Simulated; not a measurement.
# RhLa2In8, PBE: a self-consistent calculation at fixed positions

Program: an electronic-structure code (development build), plane waves with its own PAW datasets. The cell is a known structure type with other elements put in, at an estimated volume. It was generated, and needn't be a real material.

## Input

Lengths are in Å, energies in eV and positions fractional. Keys for the starting density, mixing and convergence are left out.

```yaml
crystal:
  lattice:
    - [4.74688, 0.0, 0.0]
    - [0.0, 4.74688, 0.0]
    - [0.0, 0.0, 12.456618]
  atoms:
    - { symbol: Rh, position: [0.0, 0.0, 0.0] }
    - { symbol: La, position: [0.0, 0.0, 0.30704] }
    - { symbol: La, position: [0.0, 0.0, 0.69296] }
    - { symbol: In, position: [0.5, 0.0, 0.5] }
    - { symbol: In, position: [0.0, 0.5, 0.5] }
    - { symbol: In, position: [0.5, 0.0, 0.11944] }
    - { symbol: In, position: [0.0, 0.5, 0.11944] }
    - { symbol: In, position: [0.5, 0.0, 0.88056] }
    - { symbol: In, position: [0.0, 0.5, 0.88056] }
    - { symbol: In, position: [0.5, 0.5, 0.30563] }
    - { symbol: In, position: [0.5, 0.5, 0.69437] }
kpoints:
  mp_grid: { grid: [4, 4, 2], shift: [0.0, 0.0, 0.0] }
magnetization:
  spin_polarized: false
scf:
  occupations: { method: fermi_dirac, width: 0.0475 }
  lower_state_search: "off"
hamiltonian:
  pseudopotentials: { kind: paw }
  xc: pbe
basis:
  ecutwfc: 420
```

## Result

- Free energy: -63691.0793 eV per cell, -5790.0981 eV per atom (its zero depends on the PAW datasets)
- Energy extrapolated to zero smearing: -63691.0613 eV per cell
- Valence electrons: 143
- k-points at the start of the run: 12
- Spin: not polarised

Electrons near each atom are the smooth valence density's integral over a sphere (radii in Å: Rh 1.40, La 1.40, In 1.40). The spheres may overlap, only waves up to 11 Å⁻¹ are summed, and the values aren't ionic charges.

| Atom | Electrons |
|---|---|
| Rh 1 | 16.24 |
| La 2 | 8.26 |
| La 3 | 8.26 |
| In 4 | 11.43 |
| In 5 | 11.43 |
| In 6 | 11.48 |
| In 7 | 11.48 |
| In 8 | 11.48 |
| In 9 | 11.48 |
| In 10 | 11.45 |
| In 11 | 11.45 |

Long-wave Fourier components of the smooth valence density, as its integral over the cell times exp(-iG·r), in electrons:

| h k l | d, Å | Re | Im |
|---|---|---|---|
| 0 0 1 | 12.457 | 12.3 | 0.00 |
| 0 0 2 | 6.228 | 10.8 | 0.00 |
| 0 1 0 | 4.747 | 7.86 | 0.00 |
| 1 0 0 | 4.747 | 7.86 | 0.00 |
| 0 1 1 | 4.436 | 15.9 | 0.00 |
| 0 1 -1 | 4.436 | 15.9 | 0.00 |
| 1 0 1 | 4.436 | 15.9 | 0.00 |
| 1 0 -1 | 4.436 | 15.9 | 0.00 |
| 0 0 3 | 4.152 | -2.23 | 0.00 |
| 0 1 2 | 3.775 | 18.1 | 0.00 |
| 0 1 -2 | 3.775 | 18.1 | 0.00 |
| 1 0 2 | 3.775 | 18.1 | 0.00 |
| 1 0 -2 | 3.775 | 18.1 | 0.00 |
| 1 1 0 | 3.357 | -12.1 | 0.00 |

This state isn't known to be the ground state.
